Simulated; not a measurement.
# I4Al2Cs2, PBE with spin-orbit coupling: a self-consistent calculation at fixed positions

Program: an electronic-structure code (development build), plane waves with its own PAW datasets. The cell is a known structure type with other elements put in, at an estimated volume. It was generated, and needn't be a real material.

## Input

Lengths are in Å, energies in eV and positions fractional. Keys for the starting density, mixing and convergence are left out.

```yaml
crystal:
  lattice:
    - [0.0, 5.007595, 5.007595]
    - [5.007595, 0.0, 5.007595]
    - [5.007595, 5.007595, 0.0]
  atoms:
    - { symbol: I, position: [0.125, 0.125, 0.125] }
    - { symbol: I, position: [0.625, 0.125, 0.125] }
    - { symbol: I, position: [0.125, 0.125, 0.625] }
    - { symbol: I, position: [0.125, 0.625, 0.125] }
    - { symbol: Al, position: [0.0, 0.0, 0.0] }
    - { symbol: Al, position: [0.25, 0.25, 0.25] }
    - { symbol: Cs, position: [0.5, 0.5, 0.5] }
    - { symbol: Cs, position: [0.75, 0.75, 0.75] }
kpoints:
  mp_grid: { grid: [3, 3, 3], shift: [0.0, 0.0, 0.0] }
magnetization:
  noncollinear: true
  spin_orbit: true
scf:
  occupations: { method: fermi_dirac }
hamiltonian:
  pseudopotentials: { kind: paw_fr }
  xc: pbe
basis:
  ecutwfc: 420
```

## Result

- Free energy: -42475.7764 eV per cell, -5309.4720 eV per atom (its zero depends on the PAW datasets)
- Energy extrapolated to zero smearing: -42475.6991 eV per cell
- Valence electrons: 92
- k-points at the start of the run: 4
- Spin: spinor wavefunctions, with every site's spin moment under 0.01 μB

Electrons near each atom are the smooth valence density's integral over a sphere (radii in Å: I 1.40, Al 1.40, Cs 1.40). The spheres may overlap, only waves up to 11 Å⁻¹ are summed, and the values aren't ionic charges.

| Atom | Electrons |
|---|---|
| I 1 | 15.57 |
| I 2 | 15.57 |
| I 3 | 15.57 |
| I 4 | 15.57 |
| Al 5 | 4.06 |
| Al 6 | 4.06 |
| Cs 7 | 6.69 |
| Cs 8 | 6.69 |

Long-wave Fourier components of the smooth valence density, as its integral over the cell times exp(-iG·r), in electrons:

| h k l | d, Å | Re | Im |
|---|---|---|---|
| 0 0 1 | 5.782 | 16.0 | -16.0 |
| 0 1 0 | 5.782 | 16.0 | -16.0 |
| 1 0 0 | 5.782 | 16.0 | -16.0 |
| 1 1 1 | 5.782 | 16.0 | 16.0 |
| 1 2 1 | 3.541 | 9.80 | 0.00 |
| 2 1 1 | 3.541 | 9.80 | 0.00 |
| 0 1 -1 | 3.541 | 9.80 | 0.00 |
| 1 0 -1 | 3.541 | 9.80 | 0.00 |
| 1 1 2 | 3.541 | 9.80 | 0.00 |
| 1 -1 0 | 3.541 | 9.80 | 0.00 |
| 0 1 2 | 3.020 | -16.8 | -16.8 |
| 0 2 1 | 3.020 | -16.8 | -16.8 |
| 1 0 2 | 3.020 | -16.8 | -16.8 |
| 1 1 -1 | 3.020 | -16.8 | 16.8 |

This state isn't known to be the ground state.
